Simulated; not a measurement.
# Re2F12K4Cl, a composed functional: a self-consistent calculation at fixed positions

Program: an electronic-structure code (development build), plane waves with its own PAW datasets. The cell is a crystal's, with a point defect. It was generated, and needn't be a real material.

## Input

Lengths are in Å, energies in eV and positions fractional. Keys for the starting density, mixing and convergence are left out.

```yaml
crystal:
  lattice:
    - [3.050586, 5.324215, 0.018402]
    - [-3.166054, 5.407437, 4.828305]
    - [3.168459, -5.375711, 4.794588]
  atoms:
    - { symbol: Re, position: [0.000127, 0.003386, 0.003109] }
    - { symbol: Re, position: [0.003419, 0.495021, 0.499705] }
    - { symbol: F, position: [0.323574, 0.035025, 0.197704] }
    - { symbol: F, position: [0.319708, 0.537116, 0.696785] }
    - { symbol: F, position: [0.836866, 0.777372, 0.449971] }
    - { symbol: F, position: [0.84009, 0.278459, 0.954724] }
    - { symbol: F, position: [0.837665, 0.034944, 0.197394] }
    - { symbol: F, position: [0.835984, 0.533551, 0.694897] }
    - { symbol: F, position: [0.156073, 0.469465, 0.303949] }
    - { symbol: F, position: [0.173596, 0.964084, 0.804763] }
    - { symbol: F, position: [0.160345, 0.723737, 0.051579] }
    - { symbol: F, position: [0.151727, 0.226062, 0.543364] }
    - { symbol: F, position: [0.66961, 0.464973, 0.3026] }
    - { symbol: F, position: [0.669025, 0.974281, 0.803649] }
    - { symbol: K, position: [0.331102, 0.814106, 0.479904] }
    - { symbol: K, position: [0.32986, 0.314536, 0.978056] }
    - { symbol: K, position: [0.66842, 0.683485, 0.020999] }
    - { symbol: K, position: [0.667794, 0.187104, 0.519585] }
    - { symbol: Cl, position: [0.176839, 0.183005, 0.239669] }
kpoints:
  mp_grid: { grid: [4, 3, 3], shift: [0.5, 0.5, 0.5] }
magnetization:
  spin_polarized: false
scf:
  occupations: { method: gaussian, width: 0.0806 }
  lower_state_search: "off"
hamiltonian:
  pseudopotentials: { kind: paw }
  xc:
    exchange: { pbe: { weight: 1.0, kappa: 0.602, mu: 0.2577 } }
    correlation: lda
basis:
  ecutwfc: 420
```

## Result

- Free energy: -39188.8896 eV per cell, -2062.5731 eV per atom (its zero depends on the PAW datasets)
- Energy extrapolated to zero smearing: -39188.8285 eV per cell
- Valence electrons: 157
- k-points at the start of the run: 18
- Spin: not polarised

Electrons near each atom are the smooth valence density's integral over a sphere (radii in Å: Re 1.40, F 0.96, K 1.40, Cl 1.28). The spheres may overlap, only waves up to 11 Å⁻¹ are summed, and the values aren't ionic charges.

| Atom | Electrons |
|---|---|
| Re 1 | 13.77 |
| Re 2 | 13.54 |
| F 3 | 7.48 |
| F 4 | 6.68 |
| F 5 | 6.68 |
| F 6 | 6.71 |
| F 7 | 6.71 |
| F 8 | 6.68 |
| F 9 | 6.74 |
| F 10 | 6.68 |
| F 11 | 6.68 |
| F 12 | 6.72 |
| F 13 | 6.68 |
| F 14 | 6.67 |
| K 15 | 7.78 |
| K 16 | 7.79 |
| K 17 | 7.78 |
| K 18 | 7.80 |
| Cl 19 | 9.42 |

Long-wave Fourier components of the smooth valence density, as its integral over the cell times exp(-iG·r), in electrons:

| h k l | d, Å | Re | Im |
|---|---|---|---|
| 0 1 0 | 7.211 | 2.02 | -6.41 |
| 0 0 1 | 7.191 | 0.29 | -6.66 |
| 0 1 -1 | 5.428 | 29.9 | 1.80 |
| 1 1 -1 | 5.357 | 28.3 | -3.10 |
| 1 0 0 | 5.327 | 28.1 | -5.07 |
| 1 1 0 | 5.188 | -3.04 | -4.94 |
| 1 0 -1 | 5.160 | 4.04 | 3.23 |
| 0 1 1 | 4.811 | 20.4 | -2.41 |
| 1 2 -1 | 3.764 | -1.04 | -4.56 |
| 1 1 -2 | 3.747 | 2.99 | 3.19 |
| 1 0 1 | 3.737 | -3.42 | -3.32 |
| 1 -1 0 | 3.732 | 3.17 | 1.23 |
| 0 2 0 | 3.606 | 20.6 | -3.44 |
| 0 0 2 | 3.596 | 19.7 | -0.53 |

This state isn't known to be the ground state.
